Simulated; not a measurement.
# PbTiO3, a composed functional: a self-consistent calculation at fixed positions

Program: an electronic-structure code (development build), plane waves with its own PAW datasets. The cell matches entry 2107521 of the Crystallography Open Database, at 1.034 times its volume per atom.

## Input

Lengths are in Å, energies in eV and positions fractional. Keys for the starting density, mixing and convergence are left out.

```yaml
crystal:
  lattice:
    - [3.94249516, 0.0, 0.0]
    - [0.0, 3.94249516, 0.0]
    - [0.0, 0.0, 4.19597883]
  atoms:
    - { symbol: Pb, position: [0.0, 0.0, 0.0] }
    - { symbol: Ti, position: [0.5, 0.5, 0.5382], spin: 1.0 }
    - { symbol: O, position: [0.5, 0.5, 0.113] }
    - { symbol: O, position: [0.5, 0.0, 0.615] }
    - { symbol: O, position: [0.0, 0.5, 0.615] }
kpoints:
  mp_grid: { grid: [3, 3, 3], shift: [0, 0, 0] }
magnetization:
  spin_polarized: true
scf:
  occupations: { method: fermi_dirac }
hamiltonian:
  pseudopotentials: { kind: paw }
  xc: { preset: r2scan0, exx: 0.2 }
basis:
  ecutwfc: 500
```

## Result

The hybrid ran on the mesh above. Its free energy and density were then corrected to a 5×5×4 mesh, by adding the change that an r2SCAN run showed between the two meshes.

- Free energy: -16131.5309 eV per cell, -3226.3062 eV per atom (its zero depends on the PAW datasets)
- Valence electrons: 44
- k-points at the start of the run: 6
- Spin: collinear, with every site's spin moment under 0.01 μB

Electrons near each atom are the smooth valence density's integral over a sphere (radii in Å: Pb 1.40, Ti 1.40, O 0.95). The spheres may overlap, only waves up to 11 Å⁻¹ are summed, and the values aren't ionic charges.

| Atom | Electrons |
|---|---|
| Pb 1 | 11.77 |
| Ti 2 | 11.76 |
| O 3 | 5.73 |
| O 4 | 5.75 |
| O 5 | 5.75 |

Long-wave Fourier components of the smooth valence density, as its integral over the cell times exp(-iG·r), in electrons:

| h k l | d, Å | Re | Im |
|---|---|---|---|
| 0 0 1 | 4.196 | -2.74 | 5.54 |
| 0 1 0 | 3.942 | -4.30 | 0.00 |
| 1 0 0 | 3.942 | -4.30 | 0.00 |
| 0 1 1 | 2.873 | 10.4 | 1.24 |
| 0 1 -1 | 2.873 | 10.4 | -1.24 |
| 1 0 1 | 2.873 | 10.4 | 1.24 |
| 1 0 -1 | 2.873 | 10.4 | -1.24 |
| 1 1 0 | 2.788 | 9.22 | 0.00 |
| 1 -1 0 | 2.788 | 9.22 | 0.00 |
| 1 1 1 | 2.322 | 8.30 | -5.98 |
| 1 1 -1 | 2.322 | 8.30 | 5.98 |
| 1 -1 1 | 2.322 | 8.30 | -5.98 |
| 1 -1 -1 | 2.322 | 8.30 | 5.98 |
| 0 0 2 | 2.098 | 10.4 | -12.0 |

This state isn't known to be the ground state. A hybrid can settle in a wrong state on a partly filled d or f shell, so these values are doubtful.
